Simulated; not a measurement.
# Cs4P6, revPBE: a self-consistent calculation at fixed positions

Program: an electronic-structure code (development build), plane waves with its own PAW datasets. The cell is disordered. It was generated, and needn't be a real material.

## Input

Lengths are in Å, energies in eV and positions fractional. Keys for the starting density, mixing and convergence are left out.

```yaml
crystal:
  lattice:
    - [7.790751, 0.793056, -0.305051]
    - [0.249292, 7.177694, -0.395486]
    - [-0.077741, 0.560835, 6.612135]
  atoms:
    - { symbol: Cs, position: [0.454236, 0.615377, 0.114596] }
    - { symbol: Cs, position: [0.486596, 0.118941, 0.797609] }
    - { symbol: P, position: [0.674604, 0.43841, 0.540555] }
    - { symbol: P, position: [0.066788, 0.66246, 0.315876] }
    - { symbol: P, position: [0.657519, 0.894403, 0.40599] }
    - { symbol: P, position: [0.196213, 0.482834, 0.651863] }
    - { symbol: P, position: [0.430787, 0.688962, 0.612773] }
    - { symbol: P, position: [0.878634, 0.55049, 0.03872] }
    - { symbol: Cs, position: [0.156642, 0.197359, 0.271282] }
    - { symbol: Cs, position: [0.003129, 0.902883, 0.766117] }
kpoints:
  mp_grid: { grid: [3, 3, 3], shift: [0.0, 0.0, 0.0] }
magnetization:
  spin_polarized: false
scf:
  occupations: { method: fermi_dirac, width: 0.1153 }
  lower_state_search: "off"
hamiltonian:
  pseudopotentials: { kind: paw }
  xc: revpbe
basis:
  ecutwfc: 420
```

## Result

- Free energy: -27255.0171 eV per cell, -2725.5017 eV per atom (its zero depends on the PAW datasets)
- Energy extrapolated to zero smearing: -27254.8315 eV per cell
- Valence electrons: 66
- k-points at the start of the run: 14
- Spin: not polarised

Electrons near each atom are the smooth valence density's integral over a sphere (radii in Å: Cs 1.40, P 1.39). The spheres may overlap, only waves up to 11 Å⁻¹ are summed, and the values aren't ionic charges.

| Atom | Electrons |
|---|---|
| Cs 1 | 6.74 |
| Cs 2 | 6.72 |
| P 3 | 4.00 |
| P 4 | 4.10 |
| P 5 | 3.98 |
| P 6 | 4.17 |
| P 7 | 4.19 |
| P 8 | 4.04 |
| Cs 9 | 6.72 |
| Cs 10 | 6.72 |

Long-wave Fourier components of the smooth valence density, as its integral over the cell times exp(-iG·r), in electrons:

| h k l | d, Å | Re | Im |
|---|---|---|---|
| 1 0 0 | 7.754 | -2.74 | -6.02 |
| 0 1 0 | 7.120 | -4.74 | 6.81 |
| 0 0 1 | 6.626 | -3.61 | 2.05 |
| 1 1 0 | 5.650 | -1.46 | 1.48 |
| 1 0 -1 | 5.157 | 1.92 | 3.06 |
| 0 1 1 | 4.938 | -0.25 | 6.06 |
| 1 0 1 | 4.926 | -1.03 | -3.32 |
| 1 -1 0 | 4.915 | 4.33 | 0.64 |
| 0 1 -1 | 4.768 | -0.92 | -5.89 |
| 1 1 -1 | 4.312 | 8.48 | -5.35 |
| 1 1 1 | 4.287 | -8.71 | 2.50 |
| 1 -1 -1 | 4.053 | -5.68 | 0.03 |
| 2 0 0 | 3.877 | 9.85 | -4.78 |
| 1 -1 1 | 3.850 | 6.00 | -6.70 |

This state isn't known to be the ground state.
